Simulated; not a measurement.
# YGeAu, PBE with spin-orbit coupling: a self-consistent calculation at fixed positions

Program: an electronic-structure code (development build), plane waves with its own PAW datasets. The cell is a known structure type with other elements put in, then strained and with its atoms displaced. It was generated, and needn't be a real material.

## Input

Lengths are in Å, energies in eV and positions fractional. Keys for the starting density, mixing and convergence are left out.

```yaml
crystal:
  lattice:
    - [0.011787, 3.181479, 2.999315]
    - [3.091979, 0.028522, 2.982579]
    - [3.198139, 3.270904, -0.077638]
  atoms:
    - { symbol: "Y", position: [0.453744, 0.529939, 0.513712] }
    - { symbol: Ge, position: [0.015172, 0.975658, 0.034552] }
    - { symbol: Au, position: [0.267882, 0.270165, 0.223891] }
kpoints:
  mp_grid: { grid: [5, 5, 5], shift: [0.0, 0.5, 0.5] }
magnetization:
  noncollinear: true
  spin_orbit: true
scf:
  occupations: { method: fermi_dirac }
hamiltonian:
  pseudopotentials: { kind: paw_fr }
  xc: pbe
basis:
  ecutwfc: 420
```

## Result

- Free energy: -21332.9017 eV per cell, -7110.9672 eV per atom (its zero depends on the PAW datasets)
- Energy extrapolated to zero smearing: -21332.8987 eV per cell
- Valence electrons: 44
- k-points at the start of the run: 63
- Spin: spinor wavefunctions, with every site's spin moment under 0.01 μB

Electrons near each atom are the smooth valence density's integral over a sphere (radii in Å: Y 1.40, Ge 1.40, Au 1.40). The spheres may overlap, only waves up to 11 Å⁻¹ are summed, and the values aren't ionic charges.

| Atom | Electrons |
|---|---|
| Y 1 | 9.16 |
| Ge 2 | 13.12 |
| Au 3 | 18.27 |

Long-wave Fourier components of the smooth valence density, as the integral over the cell of the density times exp(-iG·r), in electrons:

| h k l | d, Å | Re | Im |
|---|---|---|---|
| 0 0 1 | 3.712 | 6.27 | -15.3 |
| 1 1 1 | 3.588 | 5.18 | 11.6 |
| 1 0 0 | 3.577 | 2.97 | -16.2 |
| 0 1 0 | 3.549 | 2.63 | -10.4 |
| 1 0 1 | 3.210 | 2.80 | -2.56 |
| 0 1 1 | 3.136 | 3.13 | -2.58 |
| 1 1 0 | 3.028 | 3.57 | 3.88 |
| 1 1 2 | 2.286 | 19.6 | -2.44 |
| 0 1 -1 | 2.224 | 18.6 | 0.13 |
| 1 0 -1 | 2.212 | 18.8 | -0.02 |
| 1 -1 0 | 2.203 | 18.8 | -0.24 |
| 2 1 1 | 2.183 | 18.6 | -2.44 |
| 1 2 1 | 2.147 | 18.5 | -2.17 |
| 1 0 2 | 1.957 | 2.02 | 2.57 |

This state isn't known to be the ground state.
